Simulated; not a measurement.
# SnNi2Cu, PBEsol: a self-consistent calculation at fixed positions

Program: an electronic-structure code (development build), plane waves with its own PAW datasets. The cell is a known structure type with other elements put in, at an estimated volume, with no exact symmetry. It was generated, and needn't be a real material.

## Input

Lengths are in Å, energies in eV and positions fractional. Keys for the starting density, mixing and convergence are left out.

```yaml
crystal:
  lattice:
    - [-0.010566, 2.950917, 2.9864]
    - [2.933713, -0.015531, 2.991364]
    - [2.951068, 2.973236, -0.032886]
  atoms:
    - { symbol: Sn, position: [0.542133, 0.463784, 0.467646] }
    - { symbol: Ni, position: [0.227755, 0.320025, 0.286707], spin: 1.84, spin_axis: [0.0, 0.0, 1.0] }
    - { symbol: Ni, position: [0.792611, 0.838918, 0.703633], spin: 1.84, spin_axis: [1.0, 0.0, 0.0] }
    - { symbol: Cu, position: [0.084813, 0.941741, 0.921301] }
kpoints:
  mp_grid: { grid: [5, 5, 5], shift: [0.0, 0.5, 0.0] }
magnetization:
  noncollinear: true
  spin_orbit: false
scf:
  occupations: { method: methfessel_paxton, width: 0.0651 }
hamiltonian:
  pseudopotentials: { kind: paw }
  xc: pbesol
basis:
  ecutwfc: 420
```

## Result

The moments were held by a constraint that the input above leaves out: spin_locking {"lock_directions": true}.

- Free energy: -24146.8527 eV per cell, -6036.7132 eV per atom (its zero depends on the PAW datasets)
- Energy extrapolated to zero smearing: -24146.8527 eV per cell
- Valence electrons: 69
- k-points at the start of the run: 63
- Spin: spinor wavefunctions, with every site's spin moment under 0.01 μB

Electrons near each atom are the smooth valence density's integral over a sphere (radii in Å: Sn 1.40, Ni 1.38, Cu 1.40). The spheres may overlap, only waves up to 11 Å⁻¹ are summed, and the values aren't ionic charges.

| Atom | Electrons |
|---|---|
| Sn 1 | 12.82 |
| Ni 2 | 18.17 |
| Ni 3 | 18.21 |
| Cu 4 | 19.11 |

Long-wave Fourier components of the smooth valence density, as the integral over the cell of the density times exp(-iG·r), in electrons:

| h k l | d, Å | Re | Im |
|---|---|---|---|
| 0 0 1 | 3.462 | -2.88 | 5.27 |
| 0 1 0 | 3.435 | 7.07 | 2.64 |
| 1 0 0 | 3.428 | 10.4 | -5.83 |
| 1 1 1 | 3.412 | 5.60 | 3.49 |
| 1 1 0 | 3.005 | 0.25 | 11.4 |
| 1 0 1 | 2.970 | -4.57 | -0.14 |
| 0 1 1 | 2.948 | -6.92 | 26.4 |
| 0 1 -1 | 2.126 | 35.4 | -11.9 |
| 1 0 -1 | 2.114 | 30.6 | -14.5 |
| 2 1 1 | 2.099 | 34.6 | -14.9 |
| 1 2 1 | 2.095 | 25.1 | -8.99 |
| 1 1 2 | 2.094 | 31.5 | 0.47 |
| 1 -1 0 | 2.090 | 31.6 | -2.69 |
| 1 1 -1 | 1.818 | 11.8 | -10.8 |
